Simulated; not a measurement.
# N8In4Ge4, r2SCAN: a self-consistent calculation at fixed positions

Program: an electronic-structure code (development build), plane waves with its own PAW datasets. The cell is a known structure type with other elements put in, at an estimated volume. It was generated, and needn't be a real material.

## Input

Lengths are in Å, energies in eV and positions fractional. Keys for the starting density, mixing and convergence are left out.

```yaml
crystal:
  lattice:
    - [5.771562, 0.0, 0.0]
    - [0.0, 6.816031, 0.0]
    - [0.0, 0.0, 5.496423]
  atoms:
    - { symbol: "N", position: [0.07, 0.115, 0.365] }
    - { symbol: "N", position: [0.93, 0.885, 0.865] }
    - { symbol: "N", position: [0.43, 0.615, 0.865] }
    - { symbol: "N", position: [0.57, 0.385, 0.365] }
    - { symbol: In, position: [0.083, 0.62, 0.0] }
    - { symbol: In, position: [0.917, 0.38, 0.5] }
    - { symbol: In, position: [0.417, 0.12, 0.5] }
    - { symbol: In, position: [0.583, 0.88, 0.0] }
    - { symbol: Ge, position: [0.083, 0.125, 0.0] }
    - { symbol: Ge, position: [0.917, 0.875, 0.5] }
    - { symbol: Ge, position: [0.417, 0.625, 0.5] }
    - { symbol: Ge, position: [0.583, 0.375, 0.0] }
    - { symbol: "N", position: [0.095, 0.64, 0.385] }
    - { symbol: "N", position: [0.905, 0.36, 0.885] }
    - { symbol: "N", position: [0.405, 0.14, 0.885] }
    - { symbol: "N", position: [0.595, 0.86, 0.385] }
kpoints:
  mp_grid: { grid: [3, 3, 4], shift: [0.0, 0.0, 0.5] }
magnetization:
  spin_polarized: false
scf:
  occupations: { method: fermi_dirac }
  lower_state_search: "off"
hamiltonian:
  pseudopotentials: { kind: paw }
  xc: r2scan
basis:
  ecutwfc: 500
```

## Result

- Free energy: -42733.4250 eV per cell, -2670.8391 eV per atom (its zero depends on the PAW datasets)
- Energy extrapolated to zero smearing: -42733.3469 eV per cell
- Valence electrons: 148
- k-points at the start of the run: 8
- Spin: not polarised

Electrons near each atom are the smooth valence density's integral over a sphere (radii in Å: N 1.02, In 1.40, Ge 1.40). The spheres may overlap, only waves up to 11 Å⁻¹ are summed, and the values aren't ionic charges.

| Atom | Electrons |
|---|---|
| N 1 | 4.94 |
| N 2 | 4.94 |
| N 3 | 4.94 |
| N 4 | 4.94 |
| In 5 | 11.77 |
| In 6 | 11.77 |
| In 7 | 11.77 |
| In 8 | 11.77 |
| Ge 9 | 13.45 |
| Ge 10 | 13.45 |
| Ge 11 | 13.45 |
| Ge 12 | 13.45 |
| N 13 | 4.96 |
| N 14 | 4.96 |
| N 15 | 4.96 |
| N 16 | 4.96 |

Long-wave Fourier components of the smooth valence density, as its integral over the cell times exp(-iG·r), in electrons:

| h k l | d, Å | Re | Im |
|---|---|---|---|
| 1 1 0 | 4.405 | 5.85 | 0.00 |
| 1 -1 0 | 4.405 | 5.85 | 0.00 |
| 0 1 1 | 4.279 | 0.21 | -7.91 |
| 0 1 -1 | 4.279 | -0.21 | -7.91 |
| 1 1 1 | 3.437 | -0.06 | -3.15 |
| 1 1 -1 | 3.437 | 0.06 | -3.15 |
| 1 -1 1 | 3.437 | -0.06 | -3.15 |
| 1 -1 -1 | 3.437 | 0.06 | -3.15 |
| 0 2 0 | 3.408 | 1.15 | 0.00 |
| 1 2 0 | 2.935 | -47.0 | 0.00 |
| 1 -2 0 | 2.935 | 47.0 | 0.00 |
| 2 0 0 | 2.886 | 47.2 | 0.00 |
| 0 0 2 | 2.748 | 64.4 | 25.7 |
| 2 1 0 | 2.657 | -3.18 | 0.00 |

This state isn't known to be the ground state.
